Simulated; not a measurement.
# CrNaBa4O8, a composed functional: a self-consistent calculation at fixed positions

Program: an electronic-structure code (development build), plane waves with its own PAW datasets. The cell is a known structure type with other elements put in, at an estimated volume. It was generated, and needn't be a real material.

## Input

Lengths are in Å, energies in eV and positions fractional. Keys for the starting density, mixing and convergence are left out.

```yaml
crystal:
  lattice:
    - [0.0, 5.8951561, 0.0]
    - [5.8951561, 0.0, 0.0]
    - [2.94757855, 2.94757855, -7.63906793]
  atoms:
    - { symbol: Cr, position: [0.0, 0.0, 0.0] }
    - { symbol: Na, position: [0.5, 0.5, 0.0] }
    - { symbol: Ba, position: [0.6178, 0.1178, 0.7644] }
    - { symbol: Ba, position: [0.1178, 0.6178, 0.7644] }
    - { symbol: Ba, position: [0.3822, 0.8822, 0.2356] }
    - { symbol: Ba, position: [0.8822, 0.3822, 0.2356] }
    - { symbol: O, position: [0.35, 0.35, 0.3] }
    - { symbol: O, position: [0.65, 0.65, 0.7] }
    - { symbol: O, position: [0.257, 0.257, 0.486] }
    - { symbol: O, position: [0.743, 0.743, 0.514] }
    - { symbol: O, position: [0.235, 0.235, 0.0] }
    - { symbol: O, position: [0.235, 0.765, 0.0] }
    - { symbol: O, position: [0.765, 0.765, 0.0] }
    - { symbol: O, position: [0.765, 0.235, 0.0] }
kpoints:
  mp_grid: { grid: [4, 4, 3], shift: [0.5, 0.5, 0.0] }
magnetization:
  spin_polarized: false
scf:
  occupations: { method: methfessel_paxton, width: 0.0988 }
  lower_state_search: "off"
hamiltonian:
  pseudopotentials: { kind: paw }
  xc: { exchange: r2scan, correlation: pbe }
basis:
  ecutwfc: 500
```

## Result

- Free energy: -33281.0876 eV per cell, -2377.2205 eV per atom (its zero depends on the PAW datasets)
- Energy extrapolated to zero smearing: -33281.0895 eV per cell
- Valence electrons: 111
- k-points at the start of the run: 16
- Spin: not polarised

Electrons near each atom are the smooth valence density's integral over a sphere (radii in Å: Cr 1.40, Na 1.40, Ba 1.40, O 0.95). The spheres may overlap, only waves up to 11 Å⁻¹ are summed, and the values aren't ionic charges.

| Atom | Electrons |
|---|---|
| Cr 1 | 13.81 |
| Na 2 | 8.73 |
| Ba 3 | 7.35 |
| Ba 4 | 7.35 |
| Ba 5 | 7.35 |
| Ba 6 | 7.35 |
| O 7 | 5.75 |
| O 8 | 5.75 |
| O 9 | 5.67 |
| O 10 | 5.67 |
| O 11 | 5.68 |
| O 12 | 5.68 |
| O 13 | 5.68 |
| O 14 | 5.68 |

Long-wave Fourier components of the smooth valence density, as its integral over the cell times exp(-iG·r), in electrons:

| h k l | d, Å | Re | Im |
|---|---|---|---|
| 0 0 1 | 7.639 | 32.7 | 0.00 |
| 0 1 1 | 5.500 | -0.97 | 0.00 |
| 1 0 1 | 5.500 | -0.97 | 0.00 |
| 0 1 0 | 5.500 | -0.96 | 0.00 |
| 1 0 0 | 5.500 | -0.96 | 0.00 |
| 1 1 1 | 4.168 | 18.0 | 0.00 |
| 1 -1 0 | 4.168 | 18.0 | 0.00 |
| 0 1 2 | 3.854 | 16.1 | 0.00 |
| 0 1 -1 | 3.854 | 16.1 | 0.00 |
| 1 0 2 | 3.854 | 16.1 | 0.00 |
| 1 0 -1 | 3.854 | 16.1 | 0.00 |
| 0 0 2 | 3.820 | 21.1 | 0.00 |
| 1 1 2 | 3.659 | 2.98 | 0.00 |
| 1 1 0 | 3.659 | 2.98 | 0.00 |

This state isn't known to be the ground state.
